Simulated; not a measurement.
# Cd2Cr4S8, r2SCAN: a self-consistent calculation at fixed positions

Program: an electronic-structure code (development build), plane waves with its own PAW datasets. The cell is a slab in vacuum. It was generated, and needn't be a real material.

## Input

Lengths are in Å, energies in eV and positions fractional. Keys for the starting density, mixing and convergence are left out.

```yaml
crystal:
  lattice:
    - [7.319734, 0.0, 0.0]
    - [-2.919009, -11.876342, 0.0]
    - [0.0, 0.0, 19.67904443]
  atoms:
    - { symbol: Cd, position: [0.991123, 0.358975, 0.5034354] }
    - { symbol: Cd, position: [0.827119, 0.001584, 0.46757342] }
    - { symbol: Cr, position: [0.287515, 0.90472, 0.56806846] }
    - { symbol: Cr, position: [0.924962, 0.691683, 0.48150239] }
    - { symbol: Cr, position: [0.425521, 0.173303, 0.48428224] }
    - { symbol: Cr, position: [0.420762, 0.682364, 0.48530423] }
    - { symbol: S, position: [0.124494, 0.573385, 0.52383898] }
    - { symbol: S, position: [0.117095, 0.052672, 0.52437794] }
    - { symbol: S, position: [0.226821, 0.814351, 0.44584089] }
    - { symbol: S, position: [0.571365, 0.026538, 0.52773005] }
    - { symbol: S, position: [0.67417, 0.303766, 0.43193154] }
    - { symbol: S, position: [0.747667, 0.811922, 0.44584029] }
    - { symbol: S, position: [0.233849, 0.311934, 0.4330856] }
    - { symbol: S, position: [0.607104, 0.551141, 0.52111089] }
kpoints:
  mp_grid: { grid: [3, 2, 1], shift: [0.0, 0.5, 0.0] }
magnetization:
  spin_polarized: false
scf:
  occupations: { method: fermi_dirac }
  lower_state_search: "off"
hamiltonian:
  pseudopotentials: { kind: paw }
  xc: r2scan
efield:
  axis: 3
  dipole_correction: true
  amplitude: -0.199
basis:
  ecutwfc: 500
```

## Result

- Free energy: -37303.5654 eV per cell, -2664.5404 eV per atom (its zero depends on the PAW datasets)
- Energy extrapolated to zero smearing: -37303.2116 eV per cell
- Valence electrons: 144
- k-points at the start of the run: 3
- Spin: not polarised

Electrons near each atom are the smooth valence density's integral over a sphere (radii in Å: Cd 1.40, Cr 1.40, S 1.32). The spheres may overlap, only waves up to 11 Å⁻¹ are summed, and the values aren't ionic charges.

| Atom | Electrons |
|---|---|
| Cd 1 | 18.62 |
| Cd 2 | 18.96 |
| Cr 3 | 12.79 |
| Cr 4 | 12.97 |
| Cr 5 | 12.87 |
| Cr 6 | 12.87 |
| S 7 | 5.28 |
| S 8 | 5.31 |
| S 9 | 5.18 |
| S 10 | 5.41 |
| S 11 | 5.09 |
| S 12 | 5.40 |
| S 13 | 5.10 |
| S 14 | 5.08 |

Long-wave Fourier components of the smooth valence density, as its integral over the cell times exp(-iG·r), in electrons:

| h k l | d, Å | Re | Im |
|---|---|---|---|
| 0 0 1 | 19.679 | -138 | -7.31 |
| 0 1 0 | 11.876 | 14.8 | 6.70 |
| 0 1 1 | 10.168 | -15.8 | -4.85 |
| 0 1 -1 | 10.168 | -10.9 | -7.59 |
| 0 0 2 | 9.839 | 122 | 13.4 |
| 0 1 2 | 7.577 | 13.3 | 2.97 |
| 0 1 -2 | 7.577 | 5.58 | 6.68 |
| 1 0 0 | 7.108 | 10.1 | -3.40 |
| 1 -1 0 | 6.864 | -11.7 | 5.71 |
| 1 0 1 | 6.685 | -2.52 | 1.14 |
| 1 0 -1 | 6.685 | -18.0 | 3.91 |
| 0 0 3 | 6.560 | -99.0 | -17.8 |
| 1 -1 1 | 6.481 | 15.2 | -12.8 |
| 1 -1 -1 | 6.481 | 6.97 | 0.08 |

This state isn't known to be the ground state.
